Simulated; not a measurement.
# CZr, a composed functional: a self-consistent calculation at fixed positions

Program: an electronic-structure code (development build), plane waves with its own PAW datasets. The cell is strained, with displaced atoms. It was generated, and needn't be a real material.

## Input

Lengths are in Å, energies in eV and positions fractional. Keys for the starting density, mixing and convergence are left out.

```yaml
crystal:
  lattice:
    - [-0.015912, 2.375143, 2.387631]
    - [2.378967, -0.004907, 2.376626]
    - [2.35851, 2.34368, 0.015551]
  atoms:
    - { symbol: C, position: [0.987955, 0.025456, 0.978828] }
    - { symbol: Zr, position: [0.509146, 0.502466, 0.499043] }
kpoints:
  mp_grid: { grid: [6, 7, 7], shift: [0.5, 0.0, 0.5] }
magnetization:
  spin_polarized: false
scf:
  occupations: { method: cold, width: 0.04 }
  lower_state_search: "off"
hamiltonian:
  pseudopotentials: { kind: paw }
  xc: { exchange: r2scan, correlation: pbesol }
basis:
  ecutwfc: 500
```

## Result

- Free energy: -4456.6929 eV per cell, -2228.3464 eV per atom (its zero depends on the PAW datasets)
- Energy extrapolated to zero smearing: -4456.6928 eV per cell
- Valence electrons: 16
- k-points at the start of the run: 147
- Spin: not polarised

Electrons near each atom are the smooth valence density's integral over a sphere (radii in Å: C 1.06, Zr 1.40). The spheres may overlap, only waves up to 11 Å⁻¹ are summed, and the values aren't ionic charges.

| Atom | Electrons |
|---|---|
| C 1 | 3.87 |
| Zr 2 | 10.16 |

Long-wave Fourier components of the smooth valence density, as its integral over the cell times exp(-iG·r), in electrons:

| h k l | d, Å | Re | Im |
|---|---|---|---|
| 1 0 0 | 2.760 | -3.07 | 0.48 |
| 0 1 0 | 2.743 | -3.08 | -0.28 |
| 1 1 1 | 2.736 | -3.03 | 0.47 |
| 0 0 1 | 2.712 | -3.03 | 0.27 |
| 0 1 1 | 2.377 | 6.10 | -0.09 |
| 1 1 0 | 2.374 | 6.07 | -0.47 |
| 1 0 1 | 2.361 | 5.97 | 0.18 |
| 1 -1 0 | 1.688 | 2.74 | 0.07 |
| 2 1 1 | 1.684 | 2.72 | -0.17 |
| 1 2 1 | 1.681 | 2.72 | -0.24 |
| 1 0 -1 | 1.678 | 2.71 | -0.17 |
| 0 1 -1 | 1.665 | 2.62 | -0.23 |
| 1 1 2 | 1.662 | 2.62 | 0.00 |
| 1 -1 -1 | 1.439 | -0.93 | 0.09 |

This state isn't known to be the ground state.
